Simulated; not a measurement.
# O6Ba2MoMn, a composed functional: a self-consistent calculation at fixed positions

Program: an electronic-structure code (development build), plane waves with its own PAW datasets. The cell is strained, with displaced atoms. It was generated, and needn't be a real material.

## Input

Lengths are in Å, energies in eV and positions fractional. Keys for the starting density, mixing and convergence are left out.

```yaml
crystal:
  lattice:
    - [-0.065236, 4.3185, 4.078471]
    - [4.30394, -0.197587, 4.210822]
    - [4.042229, 4.18914, 0.064124]
  atoms:
    - { symbol: O, position: [0.739816, 0.265467, 0.253843] }
    - { symbol: O, position: [0.257377, 0.737957, 0.261639] }
    - { symbol: O, position: [0.275406, 0.73531, 0.733222] }
    - { symbol: O, position: [0.744635, 0.262194, 0.739377] }
    - { symbol: O, position: [0.25531, 0.249521, 0.748102] }
    - { symbol: O, position: [0.754767, 0.72221, 0.262827] }
    - { symbol: Ba, position: [0.251686, 0.257685, 0.235658] }
    - { symbol: Ba, position: [0.743415, 0.729948, 0.774803] }
    - { symbol: Mo, position: [0.502393, 0.505912, 0.500836] }
    - { symbol: Mn, position: [0.005398, 0.012757, 0.979229] }
kpoints:
  mp_grid: { grid: [4, 4, 4], shift: [0.0, 0.0, 0.5] }
magnetization:
  spin_polarized: false
scf:
  occupations: { method: fermi_dirac }
  lower_state_search: "off"
hamiltonian:
  pseudopotentials: { kind: paw }
  xc: { exchange: { pbe: 0.27, rpbe: 0.73 }, correlation: pbesol }
basis:
  ecutwfc: 420
```

## Result

- Free energy: -24236.4797 eV per cell, -2423.6480 eV per atom (its zero depends on the PAW datasets)
- Energy extrapolated to zero smearing: -24236.3739 eV per cell
- Valence electrons: 85
- k-points at the start of the run: 32
- Spin: not polarised

Electrons near each atom are the smooth valence density's integral over a sphere (radii in Å: O 0.95, Ba 1.40, Mo 1.40, Mn 1.40). The spheres may overlap, only waves up to 11 Å⁻¹ are summed, and the values aren't ionic charges.

| Atom | Electrons |
|---|---|
| O 1 | 5.61 |
| O 2 | 5.59 |
| O 3 | 5.65 |
| O 4 | 5.61 |
| O 5 | 5.63 |
| O 6 | 5.66 |
| Ba 7 | 7.36 |
| Ba 8 | 7.37 |
| Mo 9 | 12.99 |
| Mn 10 | 14.22 |

Long-wave Fourier components of the smooth valence density, as its integral over the cell times exp(-iG·r), in electrons:

| h k l | d, Å | Re | Im |
|---|---|---|---|
| 0 1 0 | 5.098 | -2.03 | -0.79 |
| 1 0 0 | 4.884 | 0.04 | -0.20 |
| 1 1 1 | 4.801 | 0.64 | 0.74 |
| 0 0 1 | 4.697 | 1.55 | 1.60 |
| 1 0 1 | 4.343 | 21.4 | 0.51 |
| 0 1 1 | 4.193 | 21.5 | 0.27 |
| 1 1 0 | 4.109 | 21.4 | -3.66 |
| 1 -1 0 | 3.138 | 16.7 | -0.14 |
| 1 2 1 | 3.005 | 15.8 | -1.97 |
| 0 1 -1 | 3.005 | 15.5 | -3.47 |
| 2 1 1 | 2.965 | 15.3 | -0.77 |
| 1 1 2 | 2.908 | 14.9 | 0.70 |
| 1 0 -1 | 2.869 | 14.7 | -0.72 |
| 1 -1 1 | 2.676 | 3.13 | 1.69 |

This state isn't known to be the ground state.
